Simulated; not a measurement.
# Re2Pb2Cl2O8Se, PBE: a self-consistent calculation at fixed positions

Program: an electronic-structure code (development build), plane waves with its own PAW datasets. The cell is a crystal's, with a point defect. It was generated, and needn't be a real material.

## Input

Lengths are in Å, energies in eV and positions fractional. Keys for the starting density, mixing and convergence are left out.

```yaml
crystal:
  lattice:
    - [5.905208, -0.143062, 0.031733]
    - [-0.237737, 9.820636, -0.275706]
    - [0.024948, -0.130438, 4.458864]
  atoms:
    - { symbol: Re, position: [0.997685, 0.131049, 0.256609] }
    - { symbol: Re, position: [0.497601, 0.864645, 0.752721] }
    - { symbol: Pb, position: [0.499912, 0.323335, 0.714578] }
    - { symbol: Pb, position: [0.995352, 0.677157, 0.197893] }
    - { symbol: Cl, position: [0.492204, 0.526852, 0.164284] }
    - { symbol: Cl, position: [0.001082, 0.473489, 0.663537] }
    - { symbol: O, position: [0.004499, 0.955529, 0.156123] }
    - { symbol: O, position: [0.504303, 0.042999, 0.646337] }
    - { symbol: O, position: [0.251285, 0.221482, 0.14228] }
    - { symbol: O, position: [0.254112, 0.776755, 0.637128] }
    - { symbol: O, position: [0.748119, 0.228655, 0.135077] }
    - { symbol: O, position: [0.750944, 0.781019, 0.631204] }
    - { symbol: O, position: [0.999923, 0.133946, 0.626739] }
    - { symbol: O, position: [0.506733, 0.870162, 0.123037] }
    - { symbol: Se, position: [0.150173, 0.409699, 0.174416] }
kpoints:
  mp_grid: { grid: [3, 2, 4], shift: [0.5, 0.5, 0.0] }
magnetization:
  spin_polarized: false
scf:
  occupations: { method: fermi_dirac }
  lower_state_search: "off"
hamiltonian:
  pseudopotentials: { kind: paw }
  xc: pbe
basis:
  ecutwfc: 420
```

## Result

- Free energy: -57710.5154 eV per cell, -3847.3677 eV per atom (its zero depends on the PAW datasets)
- Energy extrapolated to zero smearing: -57710.4299 eV per cell
- Valence electrons: 136
- k-points at the start of the run: 12
- Spin: not polarised

Electrons near each atom are the smooth valence density's integral over a sphere (radii in Å: Re 1.40, Pb 1.40, Cl 1.28, O 0.95, Se 1.40). The spheres may overlap, only waves up to 11 Å⁻¹ are summed, and the values aren't ionic charges.

| Atom | Electrons |
|---|---|
| Re 1 | 15.37 |
| Re 2 | 15.53 |
| Pb 3 | 11.75 |
| Pb 4 | 11.80 |
| Cl 5 | 6.27 |
| Cl 6 | 6.28 |
| O 7 | 5.69 |
| O 8 | 5.62 |
| O 9 | 5.78 |
| O 10 | 5.78 |
| O 11 | 5.59 |
| O 12 | 5.67 |
| O 13 | 5.83 |
| O 14 | 5.84 |
| Se 15 | 15.35 |

Long-wave Fourier components of the smooth valence density, as its integral over the cell times exp(-iG·r), in electrons:

| h k l | d, Å | Re | Im |
|---|---|---|---|
| 0 1 0 | 9.800 | 4.50 | -8.00 |
| 1 0 0 | 5.900 | 8.19 | -11.1 |
| 1 -1 0 | 5.165 | -0.82 | 18.7 |
| 1 1 0 | 4.951 | -12.6 | 0.49 |
| 0 2 0 | 4.900 | -11.2 | 12.8 |
| 0 0 1 | 4.453 | 6.28 | -11.7 |
| 0 1 -1 | 4.144 | 5.40 | -12.7 |
| 0 1 1 | 3.970 | -16.9 | 5.53 |
| 1 -2 0 | 3.862 | -5.31 | 24.3 |
| 1 2 0 | 3.684 | 12.0 | -33.0 |
| 1 0 1 | 3.570 | -6.54 | -39.5 |
| 1 0 -1 | 3.539 | 9.99 | 30.6 |
| 1 -1 1 | 3.438 | 11.9 | -10.6 |
| 0 2 -1 | 3.393 | 19.2 | 10.8 |

This state isn't known to be the ground state.
